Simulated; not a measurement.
# P2Fe2Se6, a composed functional: a self-consistent calculation at fixed positions

Program: an electronic-structure code (development build), plane waves with its own PAW datasets. The cell is strained, with displaced atoms. It was generated, and needn't be a real material.

## Input

Lengths are in Å, energies in eV and positions fractional. Keys for the starting density, mixing and convergence are left out.

```yaml
crystal:
  lattice:
    - [6.114506, -0.034607, -0.061306]
    - [-3.087224, 5.413424, -0.054259]
    - [-3.131828, 1.71272, 6.687034]
  atoms:
    - { symbol: P, position: [0.539628, 0.446379, 0.668208] }
    - { symbol: Fe, position: [0.824486, 0.1774, 0.473402] }
    - { symbol: Fe, position: [0.163842, 0.82377, 0.506064] }
    - { symbol: Se, position: [0.530346, 0.061511, 0.726247] }
    - { symbol: Se, position: [0.938503, 0.732823, 0.760501] }
    - { symbol: Se, position: [0.193422, 0.387346, 0.739487] }
    - { symbol: P, position: [0.452915, 0.549965, 0.329962] }
    - { symbol: Se, position: [0.385422, 0.922204, 0.227579] }
    - { symbol: Se, position: [0.082295, 0.247375, 0.231522] }
    - { symbol: Se, position: [0.734958, 0.584203, 0.234329] }
kpoints:
  mp_grid: { grid: [4, 4, 3], shift: [0.5, 0.0, 0.0] }
magnetization:
  spin_polarized: false
scf:
  occupations: { method: cold, width: 0.1736 }
  lower_state_search: "off"
hamiltonian:
  pseudopotentials: { kind: paw }
  xc: { exchange: rpw86, correlation: pbe }
basis:
  ecutwfc: 420
```

## Result

- Free energy: -43563.2290 eV per cell, -4356.3229 eV per atom (its zero depends on the PAW datasets)
- Energy extrapolated to zero smearing: -43563.2580 eV per cell
- Valence electrons: 138
- k-points at the start of the run: 24
- Spin: not polarised

Electrons near each atom are the smooth valence density's integral over a sphere (radii in Å: P 1.39, Fe 1.40, Se 1.40). The spheres may overlap, only waves up to 11 Å⁻¹ are summed, and the values aren't ionic charges.

| Atom | Electrons |
|---|---|
| P 1 | 5.03 |
| Fe 2 | 15.31 |
| Fe 3 | 15.49 |
| Se 4 | 15.11 |
| Se 5 | 15.05 |
| Se 6 | 15.06 |
| P 7 | 5.28 |
| Se 8 | 14.96 |
| Se 9 | 15.10 |
| Se 10 | 15.23 |

Long-wave Fourier components of the smooth valence density, as its integral over the cell times exp(-iG·r), in electrons:

| h k l | d, Å | Re | Im |
|---|---|---|---|
| 0 0 1 | 6.681 | -30.2 | -1.85 |
| 0 1 0 | 5.250 | 7.36 | -0.93 |
| 1 -1 -1 | 5.167 | 8.66 | 4.68 |
| 1 0 0 | 5.076 | 11.4 | -6.92 |
| 1 0 -1 | 4.744 | -11.9 | -3.09 |
| 1 -1 0 | 4.713 | -13.7 | -5.87 |
| 0 1 1 | 4.689 | -10.6 | 1.66 |
| 0 1 -1 | 3.730 | -8.58 | 2.36 |
| 1 -1 -2 | 3.659 | -9.29 | 1.66 |
| 1 0 1 | 3.581 | -3.95 | 2.49 |
| 0 0 2 | 3.341 | -46.2 | -8.52 |
| 1 0 -2 | 3.247 | 15.1 | -0.11 |
| 1 -1 1 | 3.204 | 17.5 | -4.92 |
| 0 1 2 | 3.170 | 11.1 | -0.63 |

This state isn't known to be the ground state.
